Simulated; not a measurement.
# Ni2Si2Sm2, PBE: a self-consistent calculation at fixed positions

Program: an electronic-structure code (development build), plane waves with its own PAW datasets. The cell is a known structure type with other elements put in, then strained and with its atoms displaced. It was generated, and needn't be a real material.

## Input

Lengths are in Å, energies in eV and positions fractional. Keys for the starting density, mixing and convergence are left out.

```yaml
crystal:
  lattice:
    - [4.204414, 0.099023, -0.020498]
    - [-2.016451, 3.45183, 0.026487]
    - [-0.037563, 0.03436, 8.075433]
  atoms:
    - { symbol: Ni, position: [0.320406, 0.642527, 0.261986] }
    - { symbol: Ni, position: [0.637523, 0.304955, 0.753327] }
    - { symbol: Si, position: [0.371432, 0.679016, 0.757376] }
    - { symbol: Si, position: [0.648592, 0.334333, 0.262839] }
    - { symbol: Sm, position: [0.982678, 0.998671, 0.002512] }
    - { symbol: Sm, position: [0.050533, 0.04717, 0.519797] }
kpoints:
  mp_grid: { grid: [5, 5, 3], shift: [0.0, 0.5, 0.0] }
magnetization:
  spin_polarized: false
scf:
  occupations: { method: fermi_dirac }
  lower_state_search: "off"
hamiltonian:
  pseudopotentials: { kind: paw }
  xc: pbe
basis:
  ecutwfc: 420
```

## Result

- Free energy: -29435.0676 eV per cell, -4905.8446 eV per atom (its zero depends on the PAW datasets)
- Energy extrapolated to zero smearing: -29434.2797 eV per cell
- Valence electrons: 76
- k-points at the start of the run: 38
- Spin: not polarised

Electrons near each atom are the smooth valence density's integral over a sphere (radii in Å: Ni 1.38, Si 1.40, Sm 1.40). The spheres may overlap, only waves up to 11 Å⁻¹ are summed, and the values aren't ionic charges.

| Atom | Electrons |
|---|---|
| Ni 1 | 17.70 |
| Ni 2 | 17.82 |
| Si 3 | 3.59 |
| Si 4 | 3.41 |
| Sm 5 | 13.68 |
| Sm 6 | 13.70 |

Long-wave Fourier components of the smooth valence density, as its integral over the cell times exp(-iG·r), in electrons:

| h k l | d, Å | Re | Im |
|---|---|---|---|
| 0 0 1 | 8.075 | -0.95 | 1.62 |
| 0 0 2 | 4.037 | -12.9 | 0.39 |
| 1 0 0 | 3.680 | 1.71 | -4.11 |
| 1 -1 0 | 3.527 | 5.09 | 1.29 |
| 0 1 0 | 3.498 | 3.88 | -5.11 |
| 1 0 -1 | 3.354 | 22.0 | 7.45 |
| 1 0 1 | 3.344 | -20.4 | 2.68 |
| 1 -1 -1 | 3.248 | -22.1 | -0.13 |
| 0 1 1 | 3.221 | 23.3 | 6.90 |
| 1 -1 1 | 3.217 | 22.8 | 0.27 |
| 0 1 -1 | 3.199 | -21.1 | -3.28 |
| 1 0 -2 | 2.725 | 29.1 | 3.59 |
| 1 0 2 | 2.715 | 30.4 | -3.20 |
| 0 0 3 | 2.692 | 2.68 | 2.12 |

This state isn't known to be the ground state.
